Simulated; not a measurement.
# Rh3I3As3, r2SCAN +U: a self-consistent calculation at fixed positions

Program: an electronic-structure code (development build), plane waves with its own PAW datasets. The cell is a known structure type with other elements put in, at an estimated volume. It was generated, and needn't be a real material.

## Input

Lengths are in Å, energies in eV and positions fractional. Keys for the starting density, mixing and convergence are left out.

```yaml
crystal:
  lattice:
    - [7.336792, 0.0, 0.0]
    - [-3.668396, 6.353852, 0.0]
    - [0.0, 0.0, 4.393418]
  atoms:
    - { symbol: Rh, position: [0.2515, 0.0, 0.0] }
    - { symbol: Rh, position: [0.7485, 0.7485, 0.0] }
    - { symbol: Rh, position: [0.0, 0.2515, 0.0] }
    - { symbol: I, position: [0.5729, 0.0, 0.5] }
    - { symbol: I, position: [0.4271, 0.4271, 0.5] }
    - { symbol: I, position: [0.0, 0.5729, 0.5] }
    - { symbol: As, position: [0.0, 0.0, 0.5] }
    - { symbol: As, position: [0.3333, 0.6667, 0.0] }
    - { symbol: As, position: [0.6667, 0.3333, 0.0] }
kpoints:
  mp_grid: { grid: [3, 3, 4], shift: [0.0, 0.0, 0.0] }
magnetization:
  spin_polarized: false
scf:
  occupations: { method: fermi_dirac, width: 0.0492 }
  lower_state_search: "off"
hamiltonian:
  pseudopotentials: { kind: paw }
  xc: r2scan
  hubbard:
    projectors: all-electron-ortho-atomic
    sites: [{ species: As, l: p, u_eff: 4.1 }]
basis:
  ecutwfc: 500
```

## Result

- Free energy: -56408.5087 eV per cell, -6267.6121 eV per atom (its zero depends on the PAW datasets)
- Energy extrapolated to zero smearing: -56408.4784 eV per cell
- Valence electrons: 147
- k-points at the start of the run: 12
- Spin: not polarised

Electrons near each atom are the smooth valence density's integral over a sphere (radii in Å: Rh 1.40, I 1.40, As 1.40). The spheres may overlap, only waves up to 11 Å⁻¹ are summed, and the values aren't ionic charges.

| Atom | Electrons |
|---|---|
| Rh 1 | 15.90 |
| Rh 2 | 15.90 |
| Rh 3 | 15.90 |
| I 4 | 15.02 |
| I 5 | 15.02 |
| I 6 | 15.02 |
| As 7 | 13.77 |
| As 8 | 13.76 |
| As 9 | 13.76 |

Eigenvalues of the Hubbard occupation matrices (for one spin):

- As 7 4p: 0.50 0.50 0.66
- As 8 4p: 0.41 0.59 0.59
- As 9 4p: 0.41 0.59 0.59

Long-wave Fourier components of the smooth valence density, as its integral over the cell times exp(-iG·r), in electrons:

| h k l | d, Å | Re | Im |
|---|---|---|---|
| 0 1 0 | 6.354 | 3.20 | 0.00 |
| 1 0 0 | 6.354 | 3.20 | 0.00 |
| 1 -1 0 | 6.354 | 3.18 | 0.00 |
| 0 0 1 | 4.393 | 13.9 | 0.00 |
| 1 1 0 | 3.668 | 7.08 | -5.34 |
| 2 -1 0 | 3.668 | 7.08 | 5.34 |
| 1 -2 0 | 3.668 | 7.08 | -5.34 |
| 0 1 1 | 3.614 | -1.03 | 0.00 |
| 0 1 -1 | 3.614 | -1.03 | 0.00 |
| 1 0 1 | 3.614 | -1.03 | 0.00 |
| 1 0 -1 | 3.614 | -1.03 | 0.00 |
| 1 -1 1 | 3.614 | -1.04 | 0.00 |
| 1 -1 -1 | 3.614 | -1.04 | 0.00 |
| 0 2 0 | 3.177 | 12.2 | 0.00 |

This state isn't known to be the ground state.
